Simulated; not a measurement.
# Cu2Ag2Se2, PBE: a self-consistent calculation at fixed positions

Program: an electronic-structure code (development build), plane waves with its own PAW datasets. The cell is strained, with displaced atoms. It was generated, and needn't be a real material.

## Input

Lengths are in Å, energies in eV and positions fractional. Keys for the starting density, mixing and convergence are left out.

```yaml
crystal:
  lattice:
    - [4.133874, -0.052362, -0.007461]
    - [-0.051916, 4.13035, 0.054029]
    - [-0.011469, 0.083765, 6.277723]
  atoms:
    - { symbol: Cu, position: [0.248544, 0.749009, 0.106504] }
    - { symbol: Cu, position: [0.743185, 0.247492, 0.883117] }
    - { symbol: Ag, position: [0.238946, 0.241511, 0.455743] }
    - { symbol: Ag, position: [0.750971, 0.762296, 0.564062] }
    - { symbol: Se, position: [0.252699, 0.247733, 0.873334] }
    - { symbol: Se, position: [0.742479, 0.753197, 0.127244] }
kpoints:
  mp_grid: { grid: [4, 4, 3], shift: [0.5, 0.5, 0.0] }
magnetization:
  spin_polarized: false
scf:
  occupations: { method: fermi_dirac }
  lower_state_search: "off"
hamiltonian:
  pseudopotentials: { kind: paw }
  xc: pbe
basis:
  ecutwfc: 420
```

## Result

- Free energy: -39366.3979 eV per cell, -6561.0663 eV per atom (its zero depends on the PAW datasets)
- Energy extrapolated to zero smearing: -39366.3655 eV per cell
- Valence electrons: 108
- k-points at the start of the run: 24
- Spin: not polarised

Electrons near each atom are the smooth valence density's integral over a sphere (radii in Å: Cu 1.40, Ag 1.40, Se 1.40). The spheres may overlap, only waves up to 11 Å⁻¹ are summed, and the values aren't ionic charges.

| Atom | Electrons |
|---|---|
| Cu 1 | 19.30 |
| Cu 2 | 19.31 |
| Ag 3 | 17.92 |
| Ag 4 | 17.89 |
| Se 5 | 15.69 |
| Se 6 | 15.63 |

Long-wave Fourier components of the smooth valence density, as the integral over the cell of the density times exp(-iG·r), in electrons:

| h k l | d, Å | Re | Im |
|---|---|---|---|
| 0 0 1 | 6.276 | 15.0 | 2.85 |
| 1 0 0 | 4.133 | -0.23 | 0.03 |
| 0 1 0 | 4.128 | 2.58 | -0.01 |
| 0 1 1 | 3.491 | 26.4 | 1.61 |
| 1 0 -1 | 3.457 | 10.2 | 0.34 |
| 1 0 1 | 3.447 | -14.0 | -0.66 |
| 0 1 -1 | 3.408 | -28.8 | 0.82 |
| 0 0 2 | 3.138 | 24.4 | -2.21 |
| 1 -1 0 | 2.958 | 17.5 | 1.04 |
| 1 1 0 | 2.885 | -17.0 | 0.32 |
| 1 -1 -1 | 2.698 | -29.5 | -1.66 |
| 1 -1 1 | 2.654 | -27.8 | -0.33 |
| 1 1 1 | 2.637 | 26.9 | 0.39 |
| 1 1 -1 | 2.605 | 29.3 | 1.71 |

This state isn't known to be the ground state.
